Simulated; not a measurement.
# Se4ZrGa2, a composed functional: a self-consistent calculation at fixed positions

Program: an electronic-structure code (development build), plane waves with its own PAW datasets. The cell is a known structure type with other elements put in, then strained and with its atoms displaced. It was generated, and needn't be a real material.

## Input

Lengths are in Å, energies in eV and positions fractional. Keys for the starting density, mixing and convergence are left out.

```yaml
crystal:
  lattice:
    - [0.130471, 5.339758, 0.056991]
    - [5.71038, 0.130471, 0.169921]
    - [2.759366, 2.681096, -5.251136]
  atoms:
    - { symbol: Se, position: [0.40966, 0.37079, 0.778362] }
    - { symbol: Se, position: [0.652317, 0.146387, 0.217067] }
    - { symbol: Se, position: [0.889675, 0.894428, 0.766545] }
    - { symbol: Se, position: [0.116638, 0.625357, 0.233926] }
    - { symbol: Zr, position: [0.259806, 0.730646, 0.47907] }
    - { symbol: Ga, position: [0.748285, 0.233969, 0.513529] }
    - { symbol: Ga, position: [0.985928, 0.991918, 0.017792] }
kpoints:
  mp_grid: { grid: [4, 4, 4], shift: [0.0, 0.5, 0.0] }
magnetization:
  spin_polarized: false
scf:
  occupations: { method: methfessel_paxton, width: 0.0149 }
  lower_state_search: "off"
hamiltonian:
  pseudopotentials: { kind: paw }
  xc: { exchange: r2scan, correlation: pbe }
basis:
  ecutwfc: 500
```

## Result

- Free energy: -33687.2312 eV per cell, -4812.4616 eV per atom (its zero depends on the PAW datasets)
- Energy extrapolated to zero smearing: -33687.2312 eV per cell
- Valence electrons: 102
- k-points at the start of the run: 32
- Spin: not polarised

Electrons near each atom are the smooth valence density's integral over a sphere (radii in Å: Se 1.40, Zr 1.40, Ga 1.40). The spheres may overlap, only waves up to 11 Å⁻¹ are summed, and the values aren't ionic charges.

| Atom | Electrons |
|---|---|
| Se 1 | 15.22 |
| Se 2 | 15.39 |
| Se 3 | 15.42 |
| Se 4 | 15.45 |
| Zr 5 | 10.29 |
| Ga 6 | 12.30 |
| Ga 7 | 12.71 |

Long-wave Fourier components of the smooth valence density, as its integral over the cell times exp(-iG·r), in electrons:

| h k l | d, Å | Re | Im |
|---|---|---|---|
| 0 0 1 | 5.357 | -0.93 | -1.43 |
| 0 1 0 | 5.159 | 11.1 | -4.23 |
| 0 1 1 | 4.912 | 13.6 | 2.55 |
| 1 0 0 | 4.811 | 11.4 | 6.55 |
| 1 0 1 | 4.740 | 8.31 | -4.78 |
| 1 1 1 | 3.988 | -6.29 | 7.75 |
| 1 -1 0 | 3.807 | -7.60 | -0.21 |
| 1 1 0 | 3.287 | 32.9 | 48.0 |
| 1 -1 1 | 3.142 | 26.4 | 41.2 |
| 1 1 2 | 3.117 | 17.8 | -41.4 |
| 0 1 -1 | 3.110 | 7.06 | 0.23 |
| 1 -1 -1 | 3.066 | 21.5 | -44.6 |
| 1 0 -1 | 2.994 | 9.21 | 2.08 |
| 0 1 2 | 2.949 | 5.44 | -5.85 |

This state isn't known to be the ground state.
